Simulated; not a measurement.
# Ge3Ce, r2SCAN: a self-consistent calculation at fixed positions

Program: an electronic-structure code (development build), plane waves with its own PAW datasets. The cell is a known structure type with other elements put in, at an estimated volume. It was generated, and needn't be a real material.

## Input

Lengths are in Å, energies in eV and positions fractional. Keys for the starting density, mixing and convergence are left out.

```yaml
crystal:
  lattice:
    - [4.3224245, 0.0, 0.0]
    - [0.0, 4.3224245, 0.0]
    - [0.0, 0.0, 4.3224245]
  atoms:
    - { symbol: Ge, position: [0.0, 0.5, 0.5] }
    - { symbol: Ge, position: [0.5, 0.0, 0.5] }
    - { symbol: Ge, position: [0.5, 0.5, 0.0] }
    - { symbol: Ce, position: [0.0, 0.0, 0.0] }
kpoints:
  mp_grid: { grid: [4, 4, 4], shift: [0.0, 0.0, 0.0] }
magnetization:
  spin_polarized: false
scf:
  occupations: { method: fermi_dirac, width: 0.0744 }
  lower_state_search: standard
hamiltonian:
  pseudopotentials: { kind: paw }
  xc: r2scan
basis:
  ecutwfc: 500
```

## Result

- Free energy: -19500.2399 eV per cell, -4875.0600 eV per atom (its zero depends on the PAW datasets)
- Energy extrapolated to zero smearing: -19500.1994 eV per cell
- Valence electrons: 54
- k-points at the start of the run: 10
- Spin: not polarised

Electrons near each atom are the smooth valence density's integral over a sphere (radii in Å: Ge 1.40, Ce 1.40). The spheres may overlap, only waves up to 11 Å⁻¹ are summed, and the values aren't ionic charges.

| Atom | Electrons |
|---|---|
| Ge 1 | 12.89 |
| Ge 2 | 12.89 |
| Ge 3 | 12.89 |
| Ce 4 | 9.43 |

Long-wave Fourier components of the smooth valence density, as its integral over the cell times exp(-iG·r), in electrons:

| h k l | d, Å | Re | Im |
|---|---|---|---|
| 0 0 1 | 4.322 | -4.12 | 0.00 |
| 0 1 0 | 4.322 | -4.12 | 0.00 |
| 1 0 0 | 4.322 | -4.12 | 0.00 |
| 0 1 1 | 3.056 | -5.17 | 0.00 |
| 0 1 -1 | 3.056 | -5.17 | 0.00 |
| 1 0 1 | 3.056 | -5.17 | 0.00 |
| 1 0 -1 | 3.056 | -5.17 | 0.00 |
| 1 1 0 | 3.056 | -5.17 | 0.00 |
| 1 -1 0 | 3.056 | -5.17 | 0.00 |
| 1 1 1 | 2.496 | 28.8 | 0.00 |
| 1 1 -1 | 2.496 | 28.8 | 0.00 |
| 1 -1 1 | 2.496 | 28.8 | 0.00 |
| 1 -1 -1 | 2.496 | 28.8 | 0.00 |
| 0 0 2 | 2.161 | 25.1 | 0.00 |

This state isn't known to be the ground state.
